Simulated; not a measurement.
# Ba3In2Br2O5, PBE: a self-consistent calculation at fixed positions

Program: an electronic-structure code (development build), plane waves with its own PAW datasets. The cell is strained, with displaced atoms. It was generated, and needn't be a real material.

## Input

Lengths are in Å, energies in eV and positions fractional. Keys for the starting density, mixing and convergence are left out.

```yaml
crystal:
  lattice:
    - [0.06054, 4.281849, 0.122657]
    - [4.353412, 0.06054, -0.011578]
    - [2.242154, 1.798502, -12.65983]
  atoms:
    - { symbol: Ba, position: [0.432202, 0.431612, 0.006391] }
    - { symbol: Ba, position: [0.347087, 0.317894, 0.301973] }
    - { symbol: Ba, position: [0.666694, 0.634153, 0.691039] }
    - { symbol: In, position: [0.093089, 0.066633, 0.836213] }
    - { symbol: In, position: [0.996579, 0.930184, 0.160094] }
    - { symbol: Br, position: [0.170555, 0.171393, 0.572106] }
    - { symbol: Br, position: [0.812336, 0.864831, 0.403567] }
    - { symbol: O, position: [0.537336, 0.092347, 0.814642] }
    - { symbol: O, position: [0.086233, 0.571878, 0.82286] }
    - { symbol: O, position: [0.410818, 0.940063, 0.192165] }
    - { symbol: O, position: [0.970347, 0.479951, 0.176898] }
    - { symbol: O, position: [0.026921, 0.0115, 0.006001] }
kpoints:
  mp_grid: { grid: [4, 4, 2], shift: [0.0, 0.5, 0.5] }
magnetization:
  spin_polarized: false
scf:
  occupations: { method: fermi_dirac }
  lower_state_search: "off"
hamiltonian:
  pseudopotentials: { kind: paw }
  xc: pbe
basis:
  ecutwfc: 420
```

## Result

- Free energy: -37457.8292 eV per cell, -3121.4858 eV per atom (its zero depends on the PAW datasets)
- Energy extrapolated to zero smearing: -37457.8292 eV per cell
- Valence electrons: 100
- k-points at the start of the run: 16
- Spin: not polarised

Electrons near each atom are the smooth valence density's integral over a sphere (radii in Å: Ba 1.40, In 1.40, Br 1.40, O 0.95). The spheres may overlap, only waves up to 11 Å⁻¹ are summed, and the values aren't ionic charges.

| Atom | Electrons |
|---|---|
| Ba 1 | 7.38 |
| Ba 2 | 7.53 |
| Ba 3 | 7.40 |
| In 4 | 11.77 |
| In 5 | 12.20 |
| Br 6 | 6.11 |
| Br 7 | 6.16 |
| O 8 | 5.70 |
| O 9 | 5.63 |
| O 10 | 5.75 |
| O 11 | 5.71 |
| O 12 | 5.71 |

Long-wave Fourier components of the smooth valence density, as its integral over the cell times exp(-iG·r), in electrons:

| h k l | d, Å | Re | Im |
|---|---|---|---|
| 0 0 1 | 12.699 | 20.2 | -1.60 |
| 0 0 2 | 6.350 | -17.9 | -0.53 |
| 0 1 1 | 4.294 | 9.39 | -3.33 |
| 0 1 0 | 4.285 | 16.0 | -3.42 |
| 1 0 0 | 4.256 | 15.6 | -11.2 |
| 0 0 3 | 4.233 | -18.4 | -0.64 |
| 1 0 1 | 4.176 | 8.12 | -9.12 |
| 1 0 -1 | 3.909 | 9.01 | -4.89 |
| 0 1 2 | 3.881 | 6.02 | -0.91 |
| 0 1 -1 | 3.860 | 2.54 | 0.58 |
| 1 0 2 | 3.730 | 3.55 | -2.12 |
| 1 0 -2 | 3.369 | -2.91 | 3.76 |
| 0 1 3 | 3.316 | -7.85 | -2.19 |
| 0 1 -2 | 3.294 | -7.17 | -4.38 |

This state isn't known to be the ground state.
